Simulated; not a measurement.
# Ag2F8Au2, PBE: a self-consistent calculation at fixed positions

Program: an electronic-structure code (development build), plane waves with its own PAW datasets. The cell is a slab in vacuum. It was generated, and needn't be a real material.

## Input

Lengths are in Å, energies in eV and positions fractional. Keys for the starting density, mixing and convergence are left out.

```yaml
crystal:
  lattice:
    - [5.844062, 0.0, 0.0]
    - [2.949301, -10.335169, 0.0]
    - [0.0, 0.0, 15.113163]
  atoms:
    - { symbol: Ag, position: [0.28148, 0.434419, 0.027616] }
    - { symbol: Ag, position: [0.899579, 0.194612, 0.129845] }
    - { symbol: F, position: [0.235444, 0.203089, 0.019024] }
    - { symbol: F, position: [0.939542, 0.798876, 0.187889] }
    - { symbol: F, position: [0.646667, 0.038634, 0.085665] }
    - { symbol: F, position: [0.194391, 0.959728, 0.120909] }
    - { symbol: F, position: [0.494482, 0.343691, 0.177805] }
    - { symbol: F, position: [0.952497, 0.425943, 0.142629] }
    - { symbol: F, position: [0.00487, 0.661117, 0.041092] }
    - { symbol: F, position: [0.539332, 0.586543, 0.075028] }
    - { symbol: Au, position: [0.710343, 0.568806, 0.183701] }
    - { symbol: Au, position: [0.096574, 0.81264, 0.080414] }
kpoints:
  mp_grid: { grid: [3, 2, 1], shift: [0.5, 0.0, 0.0] }
magnetization:
  spin_polarized: false
scf:
  occupations: { method: fermi_dirac }
  lower_state_search: "off"
hamiltonian:
  pseudopotentials: { kind: paw }
  xc: pbe
basis:
  ecutwfc: 420
```

## Result

- Free energy: -47929.0913 eV per cell, -3994.0909 eV per atom (its zero depends on the PAW datasets)
- Energy extrapolated to zero smearing: -47928.8512 eV per cell
- Valence electrons: 132
- k-points at the start of the run: 4
- Spin: not polarised

Electrons near each atom are the smooth valence density's integral over a sphere (radii in Å: Ag 1.40, F 0.96, Au 1.40). The spheres may overlap, only waves up to 11 Å⁻¹ are summed, and the values aren't ionic charges.

| Atom | Electrons |
|---|---|
| Ag 1 | 17.61 |
| Ag 2 | 17.55 |
| F 3 | 6.49 |
| F 4 | 6.63 |
| F 5 | 6.45 |
| F 6 | 6.64 |
| F 7 | 6.52 |
| F 8 | 6.68 |
| F 9 | 6.67 |
| F 10 | 6.67 |
| Au 11 | 17.89 |
| Au 12 | 18.01 |

Long-wave Fourier components of the smooth valence density, as the integral over the cell of the density times exp(-iG·r), in electrons:

| h k l | d, Å | Re | Im |
|---|---|---|---|
| 0 0 1 | 15.113 | 95.7 | -75.0 |
| 0 1 0 | 10.335 | -21.7 | 0.18 |
| 0 1 1 | 8.531 | -11.1 | 10.1 |
| 0 1 -1 | 8.531 | -15.5 | -12.6 |
| 0 0 2 | 7.557 | 22.6 | -90.9 |
| 0 1 2 | 6.100 | 0.96 | 4.07 |
| 0 1 -2 | 6.100 | -1.75 | -8.73 |
| 1 1 0 | 5.628 | 15.1 | 6.82 |
| 1 0 0 | 5.620 | 23.9 | -1.96 |
| 1 1 1 | 5.274 | 1.97 | -0.89 |
| 1 1 -1 | 5.274 | 17.5 | 26.6 |
| 1 0 1 | 5.267 | 33.9 | -28.3 |
| 1 0 -1 | 5.267 | 2.59 | 0.55 |
| 0 2 0 | 5.168 | 0.06 | 0.47 |

This state isn't known to be the ground state.
